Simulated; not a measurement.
# Li4Se8Ga4, r2SCAN: a self-consistent calculation at fixed positions

Program: an electronic-structure code (development build), plane waves with its own PAW datasets. The cell matches entry 1531591 of the Crystallography Open Database, at 0.975 times its volume per atom.

## Input

Lengths are in Å, energies in eV and positions fractional. Keys for the starting density, mixing and convergence are left out.

```yaml
crystal:
  lattice:
    - [6.775408, 0.0, 0.0]
    - [0.0, 8.168769, 0.0]
    - [0.0, 0.0, 6.480868]
  atoms:
    - { symbol: Li, position: [0.41, 0.878, 0.118] }
    - { symbol: Li, position: [0.59, 0.122, 0.618] }
    - { symbol: Li, position: [0.09, 0.378, 0.618] }
    - { symbol: Li, position: [0.91, 0.622, 0.118] }
    - { symbol: Se, position: [0.9064, 0.6348, 0.5064] }
    - { symbol: Se, position: [0.0936, 0.3652, 0.0064] }
    - { symbol: Se, position: [0.5936, 0.1348, 0.0064] }
    - { symbol: Se, position: [0.4064, 0.8652, 0.5064] }
    - { symbol: Se, position: [0.0661, 0.8814, 0.9907] }
    - { symbol: Se, position: [0.9339, 0.1186, 0.4907] }
    - { symbol: Se, position: [0.4339, 0.3814, 0.4907] }
    - { symbol: Se, position: [0.5661, 0.6186, 0.9907] }
    - { symbol: Ga, position: [0.073, 0.8741, 0.6229] }
    - { symbol: Ga, position: [0.927, 0.1259, 0.1229] }
    - { symbol: Ga, position: [0.427, 0.3741, 0.1229] }
    - { symbol: Ga, position: [0.573, 0.6259, 0.6229] }
kpoints:
  mp_grid: { grid: [3, 3, 3], shift: [0.5, 0.0, 0.5] }
magnetization:
  spin_polarized: false
scf:
  occupations: { method: fermi_dirac }
  lower_state_search: "off"
hamiltonian:
  pseudopotentials: { kind: paw }
  xc: r2scan
basis:
  ecutwfc: 500
```

## Result

- Free energy: -59823.4047 eV per cell, -3738.9628 eV per atom (its zero depends on the PAW datasets)
- Energy extrapolated to zero smearing: -59823.4047 eV per cell
- Valence electrons: 192
- k-points at the start of the run: 8
- Spin: not polarised

Electrons near each atom are the smooth valence density's integral over a sphere (radii in Å: Li 1.40, Se 1.40, Ga 1.40). The spheres may overlap, only waves up to 11 Å⁻¹ are summed, and the values aren't ionic charges.

| Atom | Electrons |
|---|---|
| Li 1 | 2.83 |
| Li 2 | 2.83 |
| Li 3 | 2.83 |
| Li 4 | 2.83 |
| Se 5 | 15.17 |
| Se 6 | 15.17 |
| Se 7 | 15.17 |
| Se 8 | 15.17 |
| Se 9 | 15.19 |
| Se 10 | 15.19 |
| Se 11 | 15.19 |
| Se 12 | 15.19 |
| Ga 13 | 12.20 |
| Ga 14 | 12.20 |
| Ga 15 | 12.20 |
| Ga 16 | 12.20 |

Long-wave Fourier components of the smooth valence density, as its integral over the cell times exp(-iG·r), in electrons:

| h k l | d, Å | Re | Im |
|---|---|---|---|
| 1 1 0 | 5.215 | 29.1 | 0.00 |
| 1 -1 0 | 5.215 | 29.1 | 0.00 |
| 0 1 1 | 5.077 | -21.4 | -21.7 |
| 0 1 -1 | 5.077 | 21.4 | -21.7 |
| 0 2 0 | 4.084 | -2.34 | 0.00 |
| 1 1 1 | 4.063 | 8.42 | 10.3 |
| 1 1 -1 | 4.063 | -8.42 | 10.3 |
| 1 -1 1 | 4.063 | 8.42 | 10.3 |
| 1 -1 -1 | 4.063 | -8.42 | 10.3 |
| 1 2 0 | 3.498 | 67.1 | 0.00 |
| 1 -2 0 | 3.498 | -67.1 | 0.00 |
| 2 0 0 | 3.388 | 76.4 | 0.00 |
| 0 0 2 | 3.240 | 93.0 | -43.5 |
| 2 1 0 | 3.129 | 7.13 | 0.00 |

This state isn't known to be the ground state.
